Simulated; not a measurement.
# Sb12Ir4, a composed functional: a self-consistent calculation at fixed positions

Program: an electronic-structure code (development build), plane waves with its own PAW datasets. The cell matches entry 2310426 of the Crystallography Open Database, at 0.971 times its volume per atom.

## Input

Lengths are in Å, energies in eV and positions fractional. Keys for the starting density, mixing and convergence are left out.

```yaml
crystal:
  lattice:
    - [-4.579105, 4.579105, 4.579105]
    - [4.579105, -4.579105, 4.579105]
    - [4.579105, 4.579105, -4.579105]
  atoms:
    - { symbol: Sb, position: [0.5, 0.157, 0.343] }
    - { symbol: Sb, position: [0.814, 0.157, 0.657] }
    - { symbol: Sb, position: [0.5, 0.843, 0.657] }
    - { symbol: Sb, position: [0.186, 0.843, 0.343] }
    - { symbol: Sb, position: [0.343, 0.5, 0.157] }
    - { symbol: Sb, position: [0.657, 0.814, 0.157] }
    - { symbol: Sb, position: [0.657, 0.5, 0.843] }
    - { symbol: Sb, position: [0.343, 0.186, 0.843] }
    - { symbol: Sb, position: [0.157, 0.343, 0.5] }
    - { symbol: Sb, position: [0.157, 0.657, 0.814] }
    - { symbol: Sb, position: [0.843, 0.657, 0.5] }
    - { symbol: Sb, position: [0.843, 0.343, 0.186] }
    - { symbol: Ir, position: [0.5, 0.5, 0.5] }
    - { symbol: Ir, position: [0.0, 0.0, 0.5] }
    - { symbol: Ir, position: [0.5, 0.0, 0.0] }
    - { symbol: Ir, position: [0.0, 0.5, 0.0] }
kpoints:
  mp_grid: { grid: [3, 3, 3], shift: [0.0, 0.0, 0.0] }
magnetization:
  spin_polarized: false
scf:
  occupations: { method: fermi_dirac }
  lower_state_search: "off"
hamiltonian:
  pseudopotentials: { kind: paw }
  xc: { exchange: r2scan, correlation: pbe }
basis:
  ecutwfc: 500
```

## Result

- Free energy: -125777.7815 eV per cell, -7861.1113 eV per atom (its zero depends on the PAW datasets)
- Energy extrapolated to zero smearing: -125777.7775 eV per cell
- Valence electrons: 248
- k-points at the start of the run: 4
- Spin: not polarised

Electrons near each atom are the smooth valence density's integral over a sphere (radii in Å: Sb 1.40, Ir 1.40). The spheres may overlap, only waves up to 11 Å⁻¹ are summed, and the values aren't ionic charges.

| Atom | Electrons |
|---|---|
| Sb 1 | 13.24 |
| Sb 2 | 13.24 |
| Sb 3 | 13.24 |
| Sb 4 | 13.24 |
| Sb 5 | 13.24 |
| Sb 6 | 13.24 |
| Sb 7 | 13.24 |
| Sb 8 | 13.24 |
| Sb 9 | 13.24 |
| Sb 10 | 13.24 |
| Sb 11 | 13.24 |
| Sb 12 | 13.24 |
| Ir 13 | 16.35 |
| Ir 14 | 16.35 |
| Ir 15 | 16.35 |
| Ir 16 | 16.35 |

Long-wave Fourier components of the smooth valence density, as its integral over the cell times exp(-iG·r), in electrons:

| h k l | d, Å | Re | Im |
|---|---|---|---|
| 0 0 1 | 6.476 | -15.9 | 0.00 |
| 0 1 0 | 6.476 | -15.9 | 0.00 |
| 0 1 -1 | 6.476 | -15.9 | 0.00 |
| 1 0 0 | 6.476 | -15.9 | 0.00 |
| 1 0 -1 | 6.476 | -15.9 | 0.00 |
| 1 -1 0 | 6.476 | -15.9 | 0.00 |
| 1 1 -1 | 4.579 | -43.8 | 0.00 |
| 1 -1 1 | 4.579 | -43.8 | 0.00 |
| 1 -1 -1 | 4.579 | -43.8 | 0.00 |
| 2 0 -1 | 3.739 | -12.8 | 0.00 |
| 2 -1 0 | 3.739 | -12.8 | 0.00 |
| 0 1 1 | 3.739 | -12.8 | 0.00 |
| 0 1 -2 | 3.739 | -12.8 | 0.00 |
| 0 2 -1 | 3.739 | -12.8 | 0.00 |

This state isn't known to be the ground state.
